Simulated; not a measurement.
# O6Ba2Sb2, a composed functional: a self-consistent calculation at fixed positions

Program: an electronic-structure code (development build), plane waves with its own PAW datasets. The cell is a known structure type with other elements put in, at an estimated volume, with no exact symmetry. It was generated, and needn't be a real material.

## Input

Lengths are in Å, energies in eV and positions fractional. Keys for the starting density, mixing and convergence are left out.

```yaml
crystal:
  lattice:
    - [4.54568548, 0.01362379, -0.01885252]
    - [0.01747659, 5.76649684, -0.01932732]
    - [-1.99568079, -0.02806166, 6.75728646]
  atoms:
    - { symbol: O, position: [0.178806, 0.020022, 0.323414] }
    - { symbol: O, position: [0.806859, 0.507314, 0.688175] }
    - { symbol: O, position: [0.788892, 0.981818, 0.683437] }
    - { symbol: O, position: [0.171639, 0.480171, 0.335219] }
    - { symbol: O, position: [0.657985, 0.239935, 0.10159] }
    - { symbol: O, position: [0.378727, 0.74342, 0.891392] }
    - { symbol: Ba, position: [0.306511, 0.235181, 0.699121] }
    - { symbol: Ba, position: [0.658312, 0.769074, 0.298117] }
    - { symbol: Sb, position: [0.088311, 0.251018, 0.147937] }
    - { symbol: Sb, position: [0.927045, 0.771823, 0.847836] }
kpoints:
  mp_grid: { grid: [4, 3, 3], shift: [0.0, 0.5, 0.5] }
magnetization:
  spin_polarized: false
scf:
  occupations: { method: fermi_dirac }
  lower_state_search: "off"
hamiltonian:
  pseudopotentials: { kind: paw }
  xc: { exchange: { rpbe: 0.16, rpw86: 0.84 }, correlation: lda }
basis:
  ecutwfc: 420
```

## Result

- Free energy: -28781.1103 eV per cell, -2878.1110 eV per atom (its zero depends on the PAW datasets)
- Energy extrapolated to zero smearing: -28781.0560 eV per cell
- Valence electrons: 86
- k-points at the start of the run: 19
- Spin: not polarised

Electrons near each atom are the smooth valence density's integral over a sphere (radii in Å: O 0.95, Ba 1.40, Sb 1.40). The spheres may overlap, only waves up to 11 Å⁻¹ are summed, and the values aren't ionic charges.

| Atom | Electrons |
|---|---|
| O 1 | 5.84 |
| O 2 | 5.72 |
| O 3 | 5.95 |
| O 4 | 5.77 |
| O 5 | 5.70 |
| O 6 | 5.64 |
| Ba 7 | 7.38 |
| Ba 8 | 7.37 |
| Sb 9 | 14.20 |
| Sb 10 | 14.29 |

Long-wave Fourier components of the smooth valence density, as its integral over the cell times exp(-iG·r), in electrons:

| h k l | d, Å | Re | Im |
|---|---|---|---|
| 0 0 1 | 6.749 | 9.58 | 0.82 |
| 0 1 0 | 5.766 | 3.17 | -0.70 |
| 0 1 -1 | 4.398 | 16.2 | -0.57 |
| 0 1 1 | 4.370 | -14.6 | 0.41 |
| 1 0 0 | 4.354 | 15.4 | -0.09 |
| 1 0 -1 | 4.258 | 15.8 | 1.32 |
| 1 1 0 | 3.481 | -11.5 | -0.59 |
| 1 -1 0 | 3.468 | 11.4 | 2.83 |
| 1 1 -1 | 3.438 | 18.8 | -0.97 |
| 1 -1 -1 | 3.412 | -16.4 | -0.34 |
| 0 0 2 | 3.374 | -22.3 | 0.99 |
| 1 0 1 | 3.257 | -9.38 | 0.15 |
| 1 0 -2 | 3.139 | -16.0 | -1.58 |
| 0 1 -2 | 2.921 | 26.0 | -0.95 |

This state isn't known to be the ground state.
